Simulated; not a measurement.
# Zn4Ni4Cu8, PBE: a self-consistent calculation at fixed positions

Program: an electronic-structure code (development build), plane waves with its own PAW datasets. The cell is a slab in vacuum. It was generated, and needn't be a real material.

## Input

Lengths are in Å, energies in eV and positions fractional. Keys for the starting density, mixing and convergence are left out.

```yaml
crystal:
  lattice:
    - [3.582871, 0.0, 0.0]
    - [-0.243004, 3.638415, 0.0]
    - [0.0, 0.0, 29.75777781]
  atoms:
    - { symbol: Zn, position: [0.989457, 0.494772, 0.34702836] }
    - { symbol: Zn, position: [0.043859, 0.495783, 0.47060733] }
    - { symbol: Zn, position: [0.040571, 0.5002, 0.58623852] }
    - { symbol: Zn, position: [0.028062, 0.45812, 0.71314718] }
    - { symbol: Ni, position: [0.987575, 0.995585, 0.28783953], spin: -2.0 }
    - { symbol: Ni, position: [0.03852, 0.004432, 0.40638959], spin: -2.0 }
    - { symbol: Ni, position: [0.04463, 0.975354, 0.53210887], spin: -2.0 }
    - { symbol: Ni, position: [0.06265, 0.961624, 0.65429398], spin: -2.0 }
    - { symbol: Cu, position: [0.500076, 0.501804, 0.28563961], spin: 1.0 }
    - { symbol: Cu, position: [0.510798, 0.506239, 0.40953679], spin: 1.0 }
    - { symbol: Cu, position: [0.559512, 0.482851, 0.53221433], spin: 1.0 }
    - { symbol: Cu, position: [0.56303, 0.45552, 0.65524951], spin: 1.0 }
    - { symbol: Cu, position: [0.520914, 0.008935, 0.35077529], spin: 1.0 }
    - { symbol: Cu, position: [0.516073, 0.998356, 0.46666691], spin: 1.0 }
    - { symbol: Cu, position: [0.52856, 0.977049, 0.59067413], spin: 1.0 }
    - { symbol: Cu, position: [0.557629, 0.982654, 0.71436039], spin: 1.0 }
kpoints:
  mp_grid: { grid: [5, 5, 1], shift: [0.0, 0.0, 0.0] }
magnetization:
  spin_polarized: true
scf:
  occupations: { method: gaussian, width: 0.1511 }
hamiltonian:
  pseudopotentials: { kind: paw }
  xc: pbe
efield:
  axis: 3
  dipole_correction: true
basis:
  ecutwfc: 420
```

## Result

- Free energy: -89634.7140 eV per cell, -5602.1696 eV per atom (its zero depends on the PAW datasets)
- Energy extrapolated to zero smearing: -89634.6804 eV per cell
- Valence electrons: 272
- k-points at the start of the run: 13
- Spin: collinear, with every site's spin moment under 0.01 μB

Electrons near each atom are the smooth valence density's integral over a sphere (radii in Å: Zn 1.40, Ni 1.38, Cu 1.40). The spheres may overlap, only waves up to 11 Å⁻¹ are summed, and the values aren't ionic charges.

| Atom | Electrons |
|---|---|
| Zn 1 | 11.72 |
| Zn 2 | 11.66 |
| Zn 3 | 11.69 |
| Zn 4 | 11.45 |
| Ni 5 | 17.49 |
| Ni 6 | 17.86 |
| Ni 7 | 17.87 |
| Ni 8 | 17.76 |
| Cu 9 | 18.52 |
| Cu 10 | 18.93 |
| Cu 11 | 18.92 |
| Cu 12 | 18.81 |
| Cu 13 | 18.89 |
| Cu 14 | 18.84 |
| Cu 15 | 18.87 |
| Cu 16 | 18.60 |

Long-wave Fourier components of the smooth valence density, as its integral over the cell times exp(-iG·r), in electrons:

| h k l | d, Å | Re | Im |
|---|---|---|---|
| 0 0 1 | 29.758 | -178 | -2.90 |
| 0 0 2 | 14.879 | 6.61 | 1.31 |
| 0 0 3 | 9.919 | 60.2 | 1.36 |
| 0 0 4 | 7.439 | -7.06 | -0.13 |
| 0 0 5 | 5.952 | -36.4 | -1.14 |
| 0 0 6 | 4.960 | 4.11 | -5.83 |
| 0 0 7 | 4.251 | 34.9 | 18.8 |
| 0 0 8 | 3.720 | -16.2 | -23.5 |
| 0 1 0 | 3.638 | 22.2 | 0.88 |
| 0 1 1 | 3.611 | -14.8 | 2.44 |
| 0 1 -1 | 3.611 | -14.2 | -5.29 |
| 1 0 0 | 3.575 | -28.6 | 6.85 |
| 1 0 1 | 3.549 | 15.9 | -3.77 |
| 1 0 -1 | 3.549 | 22.0 | -0.01 |

This state isn't known to be the ground state.
